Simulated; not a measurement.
# F6KVCs2, PBE: a self-consistent calculation at fixed positions

Program: an electronic-structure code (development build), plane waves with its own PAW datasets. The cell is strained, with displaced atoms. It was generated, and needn't be a real material.

## Input

Lengths are in Å, energies in eV and positions fractional. Keys for the starting density, mixing and convergence are left out.

```yaml
crystal:
  lattice:
    - [-0.064088, 4.4958, 4.559341]
    - [4.559054, -0.048032, 4.543285]
    - [4.543837, 4.464527, -0.032815]
  atoms:
    - { symbol: F, position: [0.772389, 0.223201, 0.24314] }
    - { symbol: F, position: [0.2078, 0.794776, 0.219089] }
    - { symbol: F, position: [0.220974, 0.791306, 0.788914] }
    - { symbol: F, position: [0.78558, 0.213154, 0.784375] }
    - { symbol: F, position: [0.202482, 0.224913, 0.772604] }
    - { symbol: F, position: [0.775402, 0.778999, 0.205736] }
    - { symbol: K, position: [0.483394, 0.494323, 0.503521] }
    - { symbol: V, position: [0.011778, 0.996283, 0.985426] }
    - { symbol: Cs, position: [0.235562, 0.255292, 0.27315] }
    - { symbol: Cs, position: [0.743328, 0.749824, 0.749582] }
kpoints:
  mp_grid: { grid: [4, 4, 4], shift: [0.5, 0.0, 0.5] }
magnetization:
  spin_polarized: false
scf:
  occupations: { method: fermi_dirac }
  lower_state_search: "off"
hamiltonian:
  pseudopotentials: { kind: paw }
  xc: pbe
basis:
  ecutwfc: 420
```

## Result

- Free energy: -20653.0687 eV per cell, -2065.3069 eV per atom (its zero depends on the PAW datasets)
- Energy extrapolated to zero smearing: -20652.8799 eV per cell
- Valence electrons: 82
- k-points at the start of the run: 32
- Spin: not polarised

Electrons near each atom are the smooth valence density's integral over a sphere (radii in Å: F 0.96, K 1.40, V 1.40, Cs 1.40). The spheres may overlap, only waves up to 11 Å⁻¹ are summed, and the values aren't ionic charges.

| Atom | Electrons |
|---|---|
| F 1 | 6.68 |
| F 2 | 6.71 |
| F 3 | 6.73 |
| F 4 | 6.71 |
| F 5 | 6.72 |
| F 6 | 6.68 |
| K 7 | 7.91 |
| V 8 | 12.87 |
| Cs 9 | 6.70 |
| Cs 10 | 6.70 |

Long-wave Fourier components of the smooth valence density, as its integral over the cell times exp(-iG·r), in electrons:

| h k l | d, Å | Re | Im |
|---|---|---|---|
| 1 0 0 | 5.298 | 12.2 | -1.08 |
| 0 1 0 | 5.274 | 11.8 | -0.28 |
| 0 0 1 | 5.250 | 9.97 | 1.05 |
| 1 1 1 | 5.200 | 11.9 | -0.50 |
| 0 1 1 | 4.583 | 19.9 | 4.22 |
| 1 1 0 | 4.567 | 19.9 | -1.16 |
| 1 0 1 | 4.504 | 20.1 | 1.40 |
| 1 0 -1 | 3.253 | 11.0 | -0.77 |
| 1 -1 0 | 3.241 | 11.6 | -0.13 |
| 1 2 1 | 3.218 | 11.1 | 1.24 |
| 0 1 -1 | 3.213 | 11.3 | 1.74 |
| 2 1 1 | 3.201 | 11.3 | -2.07 |
| 1 1 2 | 3.184 | 10.6 | 5.91 |
| 1 -1 -1 | 2.779 | 3.09 | -2.70 |

This state isn't known to be the ground state.
